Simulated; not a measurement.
# NaZn2Sb2, a composed functional: a self-consistent calculation at fixed positions

Program: an electronic-structure code (development build), plane waves with its own PAW datasets. The cell is a crystal's, with a point defect. It was generated, and needn't be a real material.

## Input

Lengths are in Å, energies in eV and positions fractional. Keys for the starting density, mixing and convergence are left out.

```yaml
crystal:
  lattice:
    - [4.051632, -0.008625, -0.033848]
    - [-2.033285, 3.467483, 0.037204]
    - [-0.078282, 0.05416, 9.429424]
  atoms:
    - { symbol: Na, position: [0.975178, 0.983411, 0.495756] }
    - { symbol: Zn, position: [0.334083, 0.689843, 0.752171] }
    - { symbol: Zn, position: [0.659277, 0.350129, 0.250583] }
    - { symbol: Sb, position: [0.33303, 0.649337, 0.239659] }
    - { symbol: Sb, position: [0.718557, 0.309452, 0.750445] }
kpoints:
  mp_grid: { grid: [4, 4, 1], shift: [0, 0, 0] }
magnetization:
  spin_polarized: false
scf:
  occupations: { method: fermi_dirac }
hamiltonian:
  pseudopotentials: { kind: paw }
  xc:
    exchange: hjs_pbesol
    correlation: pbesol
    exx: { coeff: 0.251, omega: 0.167 }
basis:
  ecutwfc: 420
```

## Result

The hybrid ran on the mesh above. Its free energy and density were then corrected to a 5×5×2 mesh, by adding the change that a PBEsol run showed between the two meshes.

- Free energy: -20926.5501 eV per cell, -4185.3100 eV per atom (its zero depends on the PAW datasets)
- Valence electrons: 63
- k-points at the start of the run: 10
- Spin: not polarised

Electrons near each atom are the smooth valence density's integral over a sphere (radii in Å: Na 1.40, Zn 1.40, Sb 1.40). The spheres may overlap, only waves up to 11 Å⁻¹ are summed, and the values aren't ionic charges.

| Atom | Electrons |
|---|---|
| Na 1 | 8.25 |
| Zn 2 | 11.99 |
| Zn 3 | 11.85 |
| Sb 4 | 13.50 |
| Sb 5 | 13.62 |

Long-wave Fourier components of the smooth valence density, as its integral over the cell times exp(-iG·r), in electrons:

| h k l | d, Å | Re | Im |
|---|---|---|---|
| 0 0 1 | 9.428 | -7.47 | -0.20 |
| 0 0 2 | 4.714 | -36.2 | -0.70 |
| 1 -1 0 | 3.503 | -14.4 | 2.79 |
| 1 0 0 | 3.491 | -9.46 | 2.03 |
| 0 1 0 | 3.463 | -11.2 | 0.59 |
| 1 -1 -1 | 3.306 | -5.92 | 7.02 |
| 1 0 -1 | 3.283 | -4.55 | -4.76 |
| 1 0 1 | 3.264 | -9.62 | 1.31 |
| 0 1 1 | 3.263 | -5.93 | 3.82 |
| 1 -1 1 | 3.262 | -8.42 | -6.36 |
| 0 1 -1 | 3.239 | -8.36 | -4.02 |
| 0 0 3 | 3.143 | -8.70 | -0.70 |
| 1 -1 -2 | 2.839 | 24.2 | -2.17 |
| 1 0 -2 | 2.817 | 21.6 | -0.55 |

This state isn't known to be the ground state.
